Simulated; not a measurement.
# Cu8La8Mg4, r2SCAN: a self-consistent calculation at fixed positions

Program: an electronic-structure code (development build), plane waves with its own PAW datasets. The cell is a slab in vacuum. It was generated, and needn't be a real material.

## Input

Lengths are in Å, energies in eV and positions fractional. Keys for the starting density, mixing and convergence are left out.

```yaml
crystal:
  lattice:
    - [3.971843, 0.0, 0.0]
    - [0.128115, -7.909823, 0.0]
    - [0.0, 0.0, 31.94003574]
  atoms:
    - { symbol: Cu, position: [0.936316, 0.57644, 0.46054092] }
    - { symbol: Cu, position: [0.958704, 0.599729, 0.71510832] }
    - { symbol: Cu, position: [0.980141, 0.86642, 0.33098783] }
    - { symbol: Cu, position: [0.949934, 0.888164, 0.57859179] }
    - { symbol: Cu, position: [0.934563, 0.39615, 0.26612369] }
    - { symbol: Cu, position: [0.882141, 0.353174, 0.52551817] }
    - { symbol: Cu, position: [0.942588, 0.109673, 0.39243014] }
    - { symbol: Cu, position: [0.91235, 0.093323, 0.64980286] }
    - { symbol: La, position: [0.53148, 0.79664, 0.40817104] }
    - { symbol: La, position: [0.438236, 0.801747, 0.66033302] }
    - { symbol: La, position: [0.448896, 0.66677, 0.28792913] }
    - { symbol: La, position: [0.460827, 0.634969, 0.53125893] }
    - { symbol: La, position: [0.51847, 0.206342, 0.32941182] }
    - { symbol: La, position: [0.463693, 0.129188, 0.57891852] }
    - { symbol: La, position: [0.481277, 0.313695, 0.45200592] }
    - { symbol: La, position: [0.447203, 0.306003, 0.69903181] }
    - { symbol: Mg, position: [0.929199, 0.979447, 0.50368907] }
    - { symbol: Mg, position: [0.953869, 0.957621, 0.73387632] }
    - { symbol: Mg, position: [0.92249, 0.502501, 0.36372187] }
    - { symbol: Mg, position: [0.990324, 0.494951, 0.61885255] }
kpoints:
  mp_grid: { grid: [5, 3, 1], shift: [0.5, 0.0, 0.0] }
magnetization:
  spin_polarized: false
scf:
  occupations: { method: fermi_dirac }
  lower_state_search: "off"
hamiltonian:
  pseudopotentials: { kind: paw }
  xc: r2scan
efield:
  axis: 3
  dipole_correction: true
basis:
  ecutwfc: 500
```

## Result

- Free energy: -110870.6938 eV per cell, -5543.5347 eV per atom (its zero depends on the PAW datasets)
- Energy extrapolated to zero smearing: -110870.3784 eV per cell
- Valence electrons: 280
- k-points at the start of the run: 8
- Spin: not polarised

Electrons near each atom are the smooth valence density's integral over a sphere (radii in Å: Cu 1.40, La 1.40, Mg 1.40). The spheres may overlap, only waves up to 11 Å⁻¹ are summed, and the values aren't ionic charges.

| Atom | Electrons |
|---|---|
| Cu 1 | 18.56 |
| Cu 2 | 18.31 |
| Cu 3 | 18.44 |
| Cu 4 | 18.59 |
| Cu 5 | 18.26 |
| Cu 6 | 18.51 |
| Cu 7 | 18.46 |
| Cu 8 | 18.52 |
| La 9 | 8.16 |
| La 10 | 8.20 |
| La 11 | 8.19 |
| La 12 | 8.22 |
| La 13 | 8.21 |
| La 14 | 8.28 |
| La 15 | 8.20 |
| La 16 | 8.17 |
| Mg 17 | 8.94 |
| Mg 18 | 8.79 |
| Mg 19 | 8.96 |
| Mg 20 | 8.84 |

Long-wave Fourier components of the smooth valence density, as its integral over the cell times exp(-iG·r), in electrons:

| h k l | d, Å | Re | Im |
|---|---|---|---|
| 0 0 1 | 31.940 | -177 | 0.82 |
| 0 0 2 | 15.970 | -2.24 | -2.27 |
| 0 0 3 | 10.647 | 57.8 | 2.85 |
| 0 0 4 | 7.985 | 4.03 | -4.24 |
| 0 1 0 | 7.910 | -4.59 | 0.39 |
| 0 1 1 | 7.678 | -10.4 | 16.5 |
| 0 1 -1 | 7.678 | 4.14 | -12.8 |
| 0 1 2 | 7.088 | 2.04 | -14.5 |
| 0 1 -2 | 7.088 | 5.05 | 2.06 |
| 0 0 5 | 6.388 | -38.0 | 9.90 |
| 0 1 3 | 6.349 | 34.1 | 8.66 |
| 0 1 -3 | 6.349 | 17.5 | 4.52 |
| 0 1 4 | 5.620 | -49.1 | -15.8 |
| 0 1 -4 | 5.620 | -58.4 | 16.2 |

This state isn't known to be the ground state.
